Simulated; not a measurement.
# Hg2Ti2O6, PBE: a self-consistent calculation at fixed positions

Program: an electronic-structure code (development build), plane waves with its own PAW datasets. The cell is a known structure type with other elements put in, then strained and with its atoms displaced. It was generated, and needn't be a real material.

## Input

Lengths are in Å, energies in eV and positions fractional. Keys for the starting density, mixing and convergence are left out.

```yaml
crystal:
  lattice:
    - [2.373318, -1.718236, -4.394877]
    - [-0.025754, 2.933691, -4.424228]
    - [3.384185, 1.64595, 4.380472]
  atoms:
    - { symbol: Hg, position: [0.406879, 0.316278, 0.060362] }
    - { symbol: Hg, position: [0.633528, 0.670249, 0.980059] }
    - { symbol: Ti, position: [0.162464, 0.136224, 0.42205] }
    - { symbol: Ti, position: [0.868573, 0.872547, 0.517432] }
    - { symbol: O, position: [0.500528, 0.00315, 0.732476] }
    - { symbol: O, position: [0.241672, 0.583544, 0.76333] }
    - { symbol: O, position: [0.012892, 0.184791, 0.720819] }
    - { symbol: O, position: [0.488405, 0.036986, 0.233049] }
    - { symbol: O, position: [0.759198, 0.415723, 0.219869] }
    - { symbol: O, position: [0.018771, 0.716064, 0.22127] }
kpoints:
  mp_grid: { grid: [4, 4, 4], shift: [0.0, 0.0, 0.5] }
magnetization:
  spin_polarized: false
scf:
  occupations: { method: fermi_dirac }
  lower_state_search: "off"
hamiltonian:
  pseudopotentials: { kind: paw }
  xc: pbe
basis:
  ecutwfc: 420
```

## Result

- Free energy: -36023.5360 eV per cell, -3602.3536 eV per atom (its zero depends on the PAW datasets)
- Energy extrapolated to zero smearing: -36023.5264 eV per cell
- Valence electrons: 100
- k-points at the start of the run: 32
- Spin: not polarised

Electrons near each atom are the smooth valence density's integral over a sphere (radii in Å: Hg 1.40, Ti 1.40, O 0.95). The spheres may overlap, only waves up to 11 Å⁻¹ are summed, and the values aren't ionic charges.

| Atom | Electrons |
|---|---|
| Hg 1 | 19.56 |
| Hg 2 | 19.63 |
| Ti 3 | 11.11 |
| Ti 4 | 11.78 |
| O 5 | 5.75 |
| O 6 | 5.65 |
| O 7 | 5.71 |
| O 8 | 5.98 |
| O 9 | 5.83 |
| O 10 | 5.81 |

Long-wave Fourier components of the smooth valence density, as its integral over the cell times exp(-iG·r), in electrons:

| h k l | d, Å | Re | Im |
|---|---|---|---|
| 0 0 1 | 4.861 | 15.0 | -7.21 |
| 1 1 -1 | 4.402 | -8.47 | -3.92 |
| 1 0 0 | 4.349 | -12.1 | 0.55 |
| 0 1 0 | 4.326 | 0.54 | -1.94 |
| 0 1 -1 | 3.905 | -18.2 | -1.25 |
| 1 1 0 | 3.876 | -14.7 | 2.20 |
| 1 0 -1 | 3.832 | -31.6 | 2.12 |
| 1 1 -2 | 2.871 | -19.2 | -0.33 |
| 1 0 1 | 2.860 | -23.7 | 4.75 |
| 0 1 1 | 2.818 | -25.9 | 3.21 |
| 1 2 -1 | 2.654 | 25.7 | -2.32 |
| 2 1 -1 | 2.641 | 22.4 | -6.27 |
| 1 -1 0 | 2.617 | 20.9 | -5.84 |
| 0 1 -2 | 2.482 | 2.11 | 1.45 |

This state isn't known to be the ground state.
